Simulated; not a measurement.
# CdK4P2, r2SCAN: a self-consistent calculation at fixed positions

Program: an electronic-structure code (development build), plane waves with its own PAW datasets. The cell is a known structure type with other elements put in, at an estimated volume, with no exact symmetry. It was generated, and needn't be a real material.

## Input

Lengths are in Å, energies in eV and positions fractional. Keys for the starting density, mixing and convergence are left out.

```yaml
crystal:
  lattice:
    - [3.02006407, 5.61665907, -0.08953276]
    - [-3.25632387, 5.75306307, -0.0076799]
    - [-3.30716837, 1.87428899, 10.62887389]
  atoms:
    - { symbol: Cd, position: [0.021895, 0.036688, 0.014316] }
    - { symbol: K, position: [0.378299, 0.220319, 0.178827] }
    - { symbol: K, position: [0.624555, 0.796469, 0.831558] }
    - { symbol: P, position: [0.101064, 0.772519, 0.259118] }
    - { symbol: P, position: [0.891923, 0.233241, 0.721989] }
    - { symbol: K, position: [0.20133, 0.592336, 0.641825] }
    - { symbol: K, position: [0.790599, 0.393735, 0.399975] }
kpoints:
  mp_grid: { grid: [4, 4, 2], shift: [0.0, 0.5, 0.0] }
magnetization:
  spin_polarized: false
scf:
  occupations: { method: fermi_dirac }
  lower_state_search: "off"
hamiltonian:
  pseudopotentials: { kind: paw }
  xc: r2scan
basis:
  ecutwfc: 500
```

## Result

- Free energy: -15957.2206 eV per cell, -2279.6029 eV per atom (its zero depends on the PAW datasets)
- Energy extrapolated to zero smearing: -15957.2116 eV per cell
- Valence electrons: 66
- k-points at the start of the run: 16
- Spin: not polarised

Electrons near each atom are the smooth valence density's integral over a sphere (radii in Å: Cd 1.40, K 1.40, P 1.39). The spheres may overlap, only waves up to 11 Å⁻¹ are summed, and the values aren't ionic charges.

| Atom | Electrons |
|---|---|
| Cd 1 | 18.58 |
| K 2 | 7.79 |
| K 3 | 7.78 |
| P 4 | 4.08 |
| P 5 | 4.03 |
| K 6 | 7.79 |
| K 7 | 7.78 |

Long-wave Fourier components of the smooth valence density, as the integral over the cell of the density times exp(-iG·r), in electrons:

| h k l | d, Å | Re | Im |
|---|---|---|---|
| 0 0 1 | 10.600 | 13.8 | -0.43 |
| 1 1 0 | 5.609 | 14.8 | -5.27 |
| 0 1 1 | 5.521 | 16.4 | -4.52 |
| 1 1 1 | 5.319 | 8.97 | -6.66 |
| 0 0 2 | 5.300 | 1.71 | -3.74 |
| 1 0 0 | 5.290 | 17.2 | -2.03 |
| 0 1 0 | 5.252 | 9.71 | -4.62 |
| 1 0 -1 | 5.155 | 13.2 | -2.76 |
| 1 1 -1 | 4.661 | 4.22 | -2.81 |
| 0 1 2 | 4.605 | 7.55 | -6.91 |
| 1 0 1 | 4.401 | 4.93 | -4.14 |
| 1 1 2 | 4.200 | 31.9 | -12.8 |
| 1 0 -2 | 4.177 | 34.6 | 5.41 |
| 0 1 -1 | 4.170 | 34.2 | 0.16 |

This state isn't known to be the ground state.
